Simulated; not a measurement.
# Si4Ge8, r2SCAN: a self-consistent calculation at fixed positions

Program: an electronic-structure code (development build), plane waves with its own PAW datasets. The cell is a known structure type with other elements put in, at an estimated volume. It was generated, and needn't be a real material.

## Input

Lengths are in Å, energies in eV and positions fractional. Keys for the starting density, mixing and convergence are left out.

```yaml
crystal:
  lattice:
    - [5.806116, 0.0, 0.0]
    - [0.0, 5.806116, 0.0]
    - [0.0, 0.0, 8.145772]
  atoms:
    - { symbol: Si, position: [0.29665, 0.29665, 0.0] }
    - { symbol: Si, position: [0.20335, 0.79665, 0.25] }
    - { symbol: Si, position: [0.70335, 0.70335, 0.5] }
    - { symbol: Si, position: [0.79665, 0.20335, 0.75] }
    - { symbol: Ge, position: [0.2406, 0.0966, 0.17468] }
    - { symbol: Ge, position: [0.4034, 0.7406, 0.42468] }
    - { symbol: Ge, position: [0.7594, 0.9034, 0.67468] }
    - { symbol: Ge, position: [0.5966, 0.2594, 0.92468] }
    - { symbol: Ge, position: [0.7406, 0.4034, 0.57532] }
    - { symbol: Ge, position: [0.9034, 0.7594, 0.32532] }
    - { symbol: Ge, position: [0.2594, 0.5966, 0.07532] }
    - { symbol: Ge, position: [0.0966, 0.2406, 0.82532] }
kpoints:
  mp_grid: { grid: [3, 3, 3], shift: [0.0, 0.0, 0.5] }
magnetization:
  spin_polarized: false
scf:
  occupations: { method: methfessel_paxton, width: 0.059 }
  lower_state_search: "off"
hamiltonian:
  pseudopotentials: { kind: paw }
  xc: r2scan
basis:
  ecutwfc: 500
```

## Result

- Free energy: -36930.4799 eV per cell, -3077.5400 eV per atom (its zero depends on the PAW datasets)
- Energy extrapolated to zero smearing: -36930.4798 eV per cell
- Valence electrons: 128
- k-points at the start of the run: 6
- Spin: not polarised

Electrons near each atom are the smooth valence density's integral over a sphere (radii in Å: Si 1.40, Ge 1.40). The spheres may overlap, only waves up to 11 Å⁻¹ are summed, and the values aren't ionic charges.

| Atom | Electrons |
|---|---|
| Si 1 | 6.34 |
| Si 2 | 6.34 |
| Si 3 | 6.34 |
| Si 4 | 6.34 |
| Ge 5 | 13.88 |
| Ge 6 | 13.88 |
| Ge 7 | 13.88 |
| Ge 8 | 13.88 |
| Ge 9 | 13.88 |
| Ge 10 | 13.88 |
| Ge 11 | 13.88 |
| Ge 12 | 13.88 |

Long-wave Fourier components of the smooth valence density, as its integral over the cell times exp(-iG·r), in electrons:

| h k l | d, Å | Re | Im |
|---|---|---|---|
| 0 1 1 | 4.728 | 30.5 | -30.5 |
| 0 1 -1 | 4.728 | -30.5 | -30.5 |
| 1 0 1 | 4.728 | -30.5 | -30.5 |
| 1 0 -1 | 4.728 | 30.5 | -30.5 |
| 1 1 0 | 4.106 | 5.04 | 0.00 |
| 1 -1 0 | 4.106 | 5.04 | 0.00 |
| 1 1 1 | 3.666 | 0.00 | 15.3 |
| 1 1 -1 | 3.666 | 0.00 | 15.3 |
| 1 -1 1 | 3.666 | -15.3 | 0.00 |
| 1 -1 -1 | 3.666 | 15.3 | 0.00 |
| 0 1 2 | 3.334 | -22.8 | 0.00 |
| 0 1 -2 | 3.334 | -22.8 | 0.00 |
| 1 0 2 | 3.334 | -22.8 | 0.00 |
| 1 0 -2 | 3.334 | -22.8 | 0.00 |

This state isn't known to be the ground state.
